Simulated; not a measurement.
# Cl2B2N2H10, r2SCAN: a self-consistent calculation at fixed positions

Program: an electronic-structure code (development build), plane waves with its own PAW datasets. The cell comes from a database entry, at a slightly scaled volume.

## Input

Lengths are in Å, energies in eV and positions fractional. Keys for the starting density, mixing and convergence are left out.

```yaml
crystal:
  lattice:
    - [3.37674, 2.983877, 0.0]
    - [3.37674, -2.983877, 0.0]
    - [0.0, 0.0, -8.353948]
  atoms:
    - { symbol: Cl, position: [0.65433, 0.34567, 0.15496] }
    - { symbol: Cl, position: [0.34567, 0.65433, 0.65496] }
    - { symbol: B, position: [0.8555, 0.1445, 0.9748] }
    - { symbol: B, position: [0.1445, 0.8555, 0.4748] }
    - { symbol: "N", position: [0.1028, 0.8972, 0.0465] }
    - { symbol: "N", position: [0.8972, 0.1028, 0.5465] }
    - { symbol: H, position: [0.97, 0.316, 0.908] }
    - { symbol: H, position: [0.03, 0.684, 0.408] }
    - { symbol: H, position: [0.684, 0.03, 0.908] }
    - { symbol: H, position: [0.316, 0.97, 0.408] }
    - { symbol: H, position: [0.212899, 0.787101, 0.951919] }
    - { symbol: H, position: [0.787101, 0.212899, 0.451919] }
    - { symbol: H, position: [0.011496, 0.7436, 0.116048] }
    - { symbol: H, position: [0.988504, 0.2564, 0.616048] }
    - { symbol: H, position: [0.2564, 0.988504, 0.116048] }
    - { symbol: H, position: [0.7436, 0.011496, 0.616048] }
kpoints:
  mp_grid: { grid: [4, 4, 2], shift: [0.0, 0.0, 0.5] }
magnetization:
  spin_polarized: false
scf:
  occupations: { method: fermi_dirac, width: 0.0888 }
  lower_state_search: "off"
hamiltonian:
  pseudopotentials: { kind: paw }
  xc: r2scan
basis:
  ecutwfc: 500
```

## Result

- Free energy: -3417.2537 eV per cell, -213.5784 eV per atom (its zero depends on the PAW datasets)
- Energy extrapolated to zero smearing: -3417.2537 eV per cell
- Valence electrons: 40
- k-points at the start of the run: 7
- Spin: not polarised

Electrons near each atom are the smooth valence density's integral over a sphere (radii in Å: Cl 1.28, B 1.15, N 1.02, H 0.66). The spheres may overlap, only waves up to 11 Å⁻¹ are summed, and the values aren't ionic charges.

| Atom | Electrons |
|---|---|
| Cl 1 | 6.31 |
| Cl 2 | 6.31 |
| B 3 | 3.73 |
| B 4 | 3.73 |
| N 5 | 5.59 |
| N 6 | 5.59 |
| H 7 | 0.87 |
| H 8 | 0.87 |
| H 9 | 0.87 |
| H 10 | 0.87 |
| H 11 | 0.93 |
| H 12 | 0.93 |
| H 13 | 0.93 |
| H 14 | 0.93 |
| H 15 | 0.93 |
| H 16 | 0.93 |

Long-wave Fourier components of the smooth valence density, as its integral over the cell times exp(-iG·r), in electrons:

| h k l | d, Å | Re | Im |
|---|---|---|---|
| 0 1 0 | 4.472 | 6.10 | 0.00 |
| 1 0 0 | 4.472 | 6.10 | 0.00 |
| 0 0 2 | 4.177 | 9.75 | -11.2 |
| 0 1 1 | 3.943 | -2.93 | -1.93 |
| 0 1 -1 | 3.943 | 2.93 | -1.93 |
| 1 0 1 | 3.943 | 2.93 | 1.93 |
| 1 0 -1 | 3.943 | -2.93 | 1.93 |
| 1 1 0 | 3.377 | 19.3 | 0.00 |
| 0 1 2 | 3.053 | 8.38 | 1.26 |
| 0 1 -2 | 3.053 | 8.38 | -1.26 |
| 1 0 2 | 3.053 | 8.38 | 1.26 |
| 1 0 -2 | 3.053 | 8.38 | -1.26 |
| 1 -1 0 | 2.984 | -4.23 | 0.00 |
| 1 -1 1 | 2.810 | -9.61 | -7.02 |

This state isn't known to be the ground state.
